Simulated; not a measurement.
# Ti2O4, LDA +U: a self-consistent calculation at fixed positions

Program: an electronic-structure code (development build), plane waves with its own PAW datasets. The cell is strained, with displaced atoms. It was generated, and needn't be a real material.

## Input

Lengths are in Å, energies in eV and positions fractional. Keys for the starting density, mixing and convergence are left out.

```yaml
crystal:
  lattice:
    - [-1.84359558, 1.86815226, 4.63270613]
    - [1.88229688, -1.86784907, 4.64796847]
    - [1.85764656, 1.88190005, -4.63258562]
  atoms:
    - { symbol: Ti, position: [0.99234756, 0.01760386, 0.99786362] }
    - { symbol: Ti, position: [0.74906533, 0.25033601, 0.52032241] }
    - { symbol: O, position: [0.18940394, 0.18350363, 0.01402316] }
    - { symbol: O, position: [0.9007282, 0.39699672, 0.46342042] }
    - { symbol: O, position: [0.57520859, 0.07878487, 0.51902341] }
    - { symbol: O, position: [0.81230019, 0.79366231, 0.96712044] }
kpoints:
  mp_grid: { grid: [5, 5, 7], shift: [0.0, 0.0, 0.5] }
magnetization:
  spin_polarized: true
scf:
  occupations: { method: fermi_dirac }
hamiltonian:
  pseudopotentials: { kind: paw }
  xc: lda
  hubbard:
    projectors: all-electron-ortho-atomic
    sites: [{ species: Ti, l: d, u_eff: 3.69 }]
    double_counting: amf
basis:
  ecutwfc: 420
```

## Result

- Free energy: -7124.7471 eV per cell, -1187.4578 eV per atom (its zero depends on the PAW datasets)
- Energy extrapolated to zero smearing: -7124.7471 eV per cell
- Valence electrons: 48
- k-points at the start of the run: 88
- Spin: collinear, with every site's spin moment under 0.01 μB

Electrons near each atom are the smooth valence density's integral over a sphere (radii in Å: Ti 1.40, O 0.95). The spheres may overlap, only waves up to 11 Å⁻¹ are summed, and the values aren't ionic charges.

| Atom | Electrons |
|---|---|
| Ti 1 | 13.41 |
| Ti 2 | 13.86 |
| O 3 | 6.00 |
| O 4 | 5.91 |
| O 5 | 6.02 |
| O 6 | 5.86 |

Long-wave Fourier components of the smooth valence density, as its integral over the cell times exp(-iG·r), in electrons:

| h k l | d, Å | Re | Im |
|---|---|---|---|
| 1 1 -1 | 4.640 | -0.56 | -1.29 |
| 0 1 0 | 3.479 | 11.6 | -13.9 |
| 1 0 0 | 3.477 | 11.2 | 13.4 |
| 0 1 -1 | 3.477 | 11.4 | 10.7 |
| 1 0 -1 | 3.459 | 14.0 | -11.5 |
| 0 0 1 | 2.658 | 0.08 | 0.97 |
| 1 -1 0 | 2.638 | -0.12 | 0.36 |
| 1 2 -1 | 2.393 | -0.80 | -3.31 |
| 2 1 -1 | 2.386 | -1.77 | 1.39 |
| 1 2 -2 | 2.386 | -1.00 | 0.27 |
| 2 1 -2 | 2.374 | -2.30 | -1.43 |
| 2 2 -2 | 2.320 | 7.40 | 0.16 |
| 1 1 0 | 2.312 | 2.93 | -1.19 |
| 1 1 -2 | 2.301 | 2.24 | 0.94 |

This state isn't known to be the ground state.
